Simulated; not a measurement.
# K2F6RhNa, a composed functional: a self-consistent calculation at fixed positions

Program: an electronic-structure code (development build), plane waves with its own PAW datasets. The cell matches entry 1539957 of the Crystallography Open Database, at 1.022 times its volume per atom.

## Input

Lengths are in Å, energies in eV and positions fractional. Keys for the starting density, mixing and convergence are left out.

```yaml
crystal:
  lattice:
    - [0.0, 4.211207, 4.211207]
    - [4.211207, 0.0, 4.211207]
    - [4.211207, 4.211207, 0.0]
  atoms:
    - { symbol: K, position: [0.25, 0.25, 0.25] }
    - { symbol: K, position: [0.75, 0.75, 0.75] }
    - { symbol: F, position: [0.762, 0.238, 0.238] }
    - { symbol: F, position: [0.238, 0.762, 0.238] }
    - { symbol: F, position: [0.238, 0.762, 0.762] }
    - { symbol: F, position: [0.762, 0.238, 0.762] }
    - { symbol: F, position: [0.238, 0.238, 0.762] }
    - { symbol: F, position: [0.762, 0.762, 0.238] }
    - { symbol: Rh, position: [0.0, 0.0, 0.0] }
    - { symbol: Na, position: [0.5, 0.5, 0.5] }
kpoints:
  mp_grid: { grid: [2, 2, 2], shift: [0, 0, 0] }
magnetization:
  spin_polarized: false
scf:
  occupations: { method: fermi_dirac }
hamiltonian:
  pseudopotentials: { kind: paw }
  xc:
    exchange: hjs_pbesol
    correlation: pbesol
    exx: { coeff: 0.318, omega: 0.191 }
basis:
  ecutwfc: 420
```

## Result

The hybrid ran on the mesh above. Its free energy and density were then corrected to a 4×4×4 mesh, by adding the change that a PBEsol run showed between the two meshes.

- Free energy: -15722.1973 eV per cell, -1572.2197 eV per atom (its zero depends on the PAW datasets)
- Valence electrons: 86
- k-points at the start of the run: 3
- Spin: not polarised

Electrons near each atom are the smooth valence density's integral over a sphere (radii in Å: K 1.40, F 0.96, Rh 1.40, Na 1.40). The spheres may overlap, only waves up to 11 Å⁻¹ are summed, and the values aren't ionic charges.

| Atom | Electrons |
|---|---|
| K 1 | 7.79 |
| K 2 | 7.79 |
| F 3 | 6.74 |
| F 4 | 6.74 |
| F 5 | 6.74 |
| F 6 | 6.74 |
| F 7 | 6.74 |
| F 8 | 6.74 |
| Rh 9 | 16.44 |
| Na 10 | 8.55 |

Long-wave Fourier components of the smooth valence density, as its integral over the cell times exp(-iG·r), in electrons:

| h k l | d, Å | Re | Im |
|---|---|---|---|
| 0 0 1 | 4.863 | 8.90 | 0.00 |
| 0 1 0 | 4.863 | 8.90 | 0.00 |
| 1 0 0 | 4.863 | 8.90 | 0.00 |
| 1 1 1 | 4.863 | 8.90 | 0.00 |
| 0 1 1 | 4.211 | 20.3 | 0.00 |
| 1 0 1 | 4.211 | 20.3 | 0.00 |
| 1 1 0 | 4.211 | 20.3 | 0.00 |
| 0 1 -1 | 2.978 | 16.3 | 0.00 |
| 1 0 -1 | 2.978 | 16.3 | 0.00 |
| 1 1 2 | 2.978 | 16.3 | 0.00 |
| 1 2 1 | 2.978 | 16.3 | 0.00 |
| 1 -1 0 | 2.978 | 16.3 | 0.00 |
| 2 1 1 | 2.978 | 16.3 | 0.00 |
| 0 1 2 | 2.539 | 2.09 | 0.00 |

This state isn't known to be the ground state.
